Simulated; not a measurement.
# Sc10Sn6, r2SCAN: a self-consistent calculation at fixed positions

Program: an electronic-structure code (development build), plane waves with its own PAW datasets. The cell matches entry 8104090 of the Crystallography Open Database, at 1.011 times its volume per atom.

## Input

Lengths are in Å, energies in eV and positions fractional. Keys for the starting density, mixing and convergence are left out.

```yaml
crystal:
  lattice:
    - [8.38044836, 0.0, 0.0]
    - [-4.19022418, 7.25768226, 0.0]
    - [0.0, 0.0, 6.07732555]
  atoms:
    - { symbol: Sc, position: [0.2376, 0.0, 0.25] }
    - { symbol: Sc, position: [0.2376, 0.2376, 0.75] }
    - { symbol: Sc, position: [0.0, 0.2376, 0.25] }
    - { symbol: Sc, position: [0.7624, 0.0, 0.75] }
    - { symbol: Sc, position: [0.7624, 0.7624, 0.25] }
    - { symbol: Sc, position: [0.0, 0.7624, 0.75] }
    - { symbol: Sc, position: [0.33333, 0.66667, 0.0] }
    - { symbol: Sc, position: [0.66666, 0.33333, 0.5] }
    - { symbol: Sc, position: [0.66667, 0.33333, 0.0] }
    - { symbol: Sc, position: [0.33334, 0.66667, 0.5] }
    - { symbol: Sn, position: [0.60493, 0.0, 0.25] }
    - { symbol: Sn, position: [0.60493, 0.60493, 0.75] }
    - { symbol: Sn, position: [0.0, 0.60493, 0.25] }
    - { symbol: Sn, position: [0.39507, 0.0, 0.75] }
    - { symbol: Sn, position: [0.39507, 0.39507, 0.25] }
    - { symbol: Sn, position: [0.0, 0.39507, 0.75] }
kpoints:
  mp_grid: { grid: [3, 3, 3], shift: [0.0, 0.0, 0.5] }
magnetization:
  spin_polarized: false
scf:
  occupations: { method: fermi_dirac, width: 0.0324 }
  lower_state_search: "off"
hamiltonian:
  pseudopotentials: { kind: paw }
  xc: r2scan
basis:
  ecutwfc: 500
```

## Result

- Free energy: -57649.9944 eV per cell, -3603.1246 eV per atom (its zero depends on the PAW datasets)
- Energy extrapolated to zero smearing: -57649.9831 eV per cell
- Valence electrons: 194
- k-points at the start of the run: 6
- Spin: not polarised

Electrons near each atom are the smooth valence density's integral over a sphere (radii in Å: Sc 1.40, Sn 1.40). The spheres may overlap, only waves up to 11 Å⁻¹ are summed, and the values aren't ionic charges.

| Atom | Electrons |
|---|---|
| Sc 1 | 9.38 |
| Sc 2 | 9.38 |
| Sc 3 | 9.38 |
| Sc 4 | 9.38 |
| Sc 5 | 9.38 |
| Sc 6 | 9.38 |
| Sc 7 | 9.54 |
| Sc 8 | 9.54 |
| Sc 9 | 9.54 |
| Sc 10 | 9.54 |
| Sn 11 | 12.51 |
| Sn 12 | 12.51 |
| Sn 13 | 12.51 |
| Sn 14 | 12.51 |
| Sn 15 | 12.51 |
| Sn 16 | 12.51 |

Long-wave Fourier components of the smooth valence density, as its integral over the cell times exp(-iG·r), in electrons:

| h k l | d, Å | Re | Im |
|---|---|---|---|
| 1 0 0 | 7.258 | -11.5 | 0.00 |
| 1 -1 0 | 7.258 | -11.5 | 0.00 |
| 0 1 0 | 7.258 | -11.5 | 0.00 |
| 1 1 0 | 4.190 | -8.86 | 0.00 |
| 1 -2 0 | 4.190 | -8.86 | 0.00 |
| 2 -1 0 | 4.190 | -8.86 | 0.00 |
| 2 0 0 | 3.629 | -0.18 | 0.00 |
| 2 -2 0 | 3.629 | -0.18 | 0.00 |
| 0 2 0 | 3.629 | -0.18 | 0.00 |
| 1 1 1 | 3.450 | 14.6 | 0.00 |
| 1 1 -1 | 3.450 | -14.6 | 0.00 |
| 1 -2 1 | 3.450 | 14.6 | 0.00 |
| 1 -2 -1 | 3.450 | -14.6 | 0.00 |
| 2 -1 1 | 3.450 | -14.6 | 0.00 |

This state isn't known to be the ground state.
